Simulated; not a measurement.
# I4Si2H8C2, PBE: a self-consistent calculation at fixed positions

Program: an electronic-structure code (development build), plane waves with its own PAW datasets. The cell is a known structure type with other elements put in, then strained and with its atoms displaced. It was generated, and needn't be a real material.

## Input

Lengths are in Å, energies in eV and positions fractional. Keys for the starting density, mixing and convergence are left out.

```yaml
crystal:
  lattice:
    - [6.323764, -0.039016, -0.075114]
    - [-3.088153, 6.064, 0.120694]
    - [-0.999337, -2.667156, 8.05932]
  atoms:
    - { symbol: I, position: [0.949106, 0.840238, 0.170748] }
    - { symbol: I, position: [0.039257, 0.164688, 0.847241] }
    - { symbol: I, position: [0.469199, 0.683526, 0.34814] }
    - { symbol: I, position: [0.542075, 0.327853, 0.660036] }
    - { symbol: Si, position: [0.771176, 0.624051, 0.311031] }
    - { symbol: Si, position: [0.209412, 0.368504, 0.688682] }
    - { symbol: H, position: [0.934089, 0.713798, 0.46068] }
    - { symbol: H, position: [0.046349, 0.276031, 0.536916] }
    - { symbol: C, position: [0.680267, 0.302942, 0.190446] }
    - { symbol: C, position: [0.333366, 0.707934, 0.806787] }
    - { symbol: H, position: [0.55357, 0.246067, 0.068532] }
    - { symbol: H, position: [0.449054, 0.751837, 0.928999] }
    - { symbol: H, position: [0.573282, 0.201774, 0.267044] }
    - { symbol: H, position: [0.428598, 0.808726, 0.731107] }
    - { symbol: H, position: [0.834184, 0.280654, 0.166476] }
    - { symbol: H, position: [0.153806, 0.713327, 0.827659] }
kpoints:
  mp_grid: { grid: [4, 3, 3], shift: [0.5, 0.5, 0.5] }
magnetization:
  spin_polarized: false
scf:
  occupations: { method: fermi_dirac }
  lower_state_search: "off"
hamiltonian:
  pseudopotentials: { kind: paw }
  xc: pbe
basis:
  ecutwfc: 420
```

## Result

- Free energy: -31952.0764 eV per cell, -1997.0048 eV per atom (its zero depends on the PAW datasets)
- Energy extrapolated to zero smearing: -31952.0764 eV per cell
- Valence electrons: 92
- k-points at the start of the run: 18
- Spin: not polarised

Electrons near each atom are the smooth valence density's integral over a sphere (radii in Å: I 1.40, Si 1.40, H 0.66, C 1.06). The spheres may overlap, only waves up to 11 Å⁻¹ are summed, and the values aren't ionic charges.

| Atom | Electrons |
|---|---|
| I 1 | 15.41 |
| I 2 | 15.34 |
| I 3 | 15.34 |
| I 4 | 15.26 |
| Si 5 | 4.72 |
| Si 6 | 4.37 |
| H 7 | 0.81 |
| H 8 | 0.80 |
| C 9 | 4.42 |
| C 10 | 4.33 |
| H 11 | 0.85 |
| H 12 | 0.86 |
| H 13 | 0.84 |
| H 14 | 0.88 |
| H 15 | 0.86 |
| H 16 | 0.76 |

Long-wave Fourier components of the smooth valence density, as its integral over the cell times exp(-iG·r), in electrons:

| h k l | d, Å | Re | Im |
|---|---|---|---|
| 0 0 1 | 8.083 | -0.25 | -0.45 |
| 0 1 0 | 5.763 | -3.52 | 0.19 |
| 1 -1 0 | 5.588 | 22.6 | 1.16 |
| 0 1 -1 | 5.552 | -20.4 | -0.73 |
| 1 0 0 | 5.431 | -3.17 | 2.36 |
| 1 0 -1 | 5.159 | 11.3 | 0.49 |
| 1 -1 1 | 4.663 | -0.05 | -0.66 |
| 1 -1 -1 | 4.533 | 5.78 | 2.17 |
| 0 1 1 | 4.138 | 44.7 | -3.10 |
| 1 0 1 | 4.054 | 34.6 | -0.91 |
| 0 0 2 | 4.042 | -27.7 | 1.66 |
| 0 1 -2 | 3.911 | 11.0 | -2.17 |
| 1 0 -2 | 3.731 | -11.5 | -2.12 |
| 1 1 -1 | 3.396 | -5.12 | -1.26 |

This state isn't known to be the ground state.
